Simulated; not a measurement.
# F6Rb2CoTe, r2SCAN +U: a self-consistent calculation at fixed positions

Program: an electronic-structure code (development build), plane waves with its own PAW datasets. The cell is a crystal's, with a point defect. It was generated, and needn't be a real material.

## Input

Lengths are in Å, energies in eV and positions fractional. Keys for the starting density, mixing and convergence are left out.

```yaml
crystal:
  lattice:
    - [-0.044558, 4.50133, 4.543294]
    - [4.281687, 0.141818, 4.356918]
    - [4.605096, 4.638363, -0.18159]
  atoms:
    - { symbol: F, position: [0.790169, 0.186341, 0.215604] }
    - { symbol: F, position: [0.190361, 0.815852, 0.160545] }
    - { symbol: F, position: [0.211672, 0.799292, 0.818099] }
    - { symbol: F, position: [0.802349, 0.201367, 0.777724] }
    - { symbol: F, position: [0.188485, 0.21169, 0.804712] }
    - { symbol: F, position: [0.824499, 0.777052, 0.233943] }
    - { symbol: Rb, position: [0.271319, 0.266454, 0.25334] }
    - { symbol: Rb, position: [0.743156, 0.738339, 0.753322] }
    - { symbol: Co, position: [0.013683, 0.970691, 0.008869] }
    - { symbol: Te, position: [0.428083, 0.491632, 0.479087] }
kpoints:
  mp_grid: { grid: [4, 4, 4], shift: [0.0, 0.5, 0.5] }
magnetization:
  spin_polarized: false
scf:
  occupations: { method: fermi_dirac, width: 0.012 }
  lower_state_search: "off"
hamiltonian:
  pseudopotentials: { kind: paw }
  xc: r2scan
  hubbard:
    projectors: all-electron-ortho-atomic
    sites: [{ species: Co, l: d, u_eff: 1.07 }]
basis:
  ecutwfc: 500
```

## Result

- Free energy: -23539.9505 eV per cell, -2353.9950 eV per atom (its zero depends on the PAW datasets)
- Energy extrapolated to zero smearing: -23539.9475 eV per cell
- Valence electrons: 93
- k-points at the start of the run: 32
- Spin: not polarised

Electrons near each atom are the smooth valence density's integral over a sphere (radii in Å: F 0.96, Rb 1.40, Co 1.39, Te 1.40). The spheres may overlap, only waves up to 11 Å⁻¹ are summed, and the values aren't ionic charges.

| Atom | Electrons |
|---|---|
| F 1 | 6.71 |
| F 2 | 7.07 |
| F 3 | 6.85 |
| F 4 | 6.68 |
| F 5 | 6.71 |
| F 6 | 6.75 |
| Rb 7 | 7.46 |
| Rb 8 | 7.44 |
| Co 9 | 20.37 |
| Te 10 | 13.79 |

Eigenvalues of the Hubbard occupation matrices (for one spin):

- Co 9 3d: 0.32 0.35 0.95 0.96 0.97

Long-wave Fourier components of the smooth valence density, as its integral over the cell times exp(-iG·r), in electrons:

| h k l | d, Å | Re | Im |
|---|---|---|---|
| 0 0 1 | 5.444 | 13.6 | -2.37 |
| 1 0 0 | 5.226 | 15.2 | -6.84 |
| 1 1 1 | 5.160 | 22.0 | -7.28 |
| 0 1 0 | 4.944 | 12.4 | 1.97 |
| 1 1 0 | 4.529 | 28.2 | 8.22 |
| 1 0 1 | 4.492 | 27.8 | 0.02 |
| 0 1 1 | 4.448 | 29.3 | 5.72 |
| 1 0 -1 | 3.312 | 24.5 | -1.04 |
| 1 1 2 | 3.264 | 23.6 | 1.50 |
| 2 1 1 | 3.197 | 20.9 | 5.90 |
| 0 1 -1 | 3.182 | 23.9 | 4.40 |
| 1 -1 0 | 3.067 | 22.4 | -0.89 |
| 1 2 1 | 3.051 | 21.6 | 10.1 |
| 1 1 -1 | 2.801 | 0.13 | -2.92 |

This state isn't known to be the ground state.
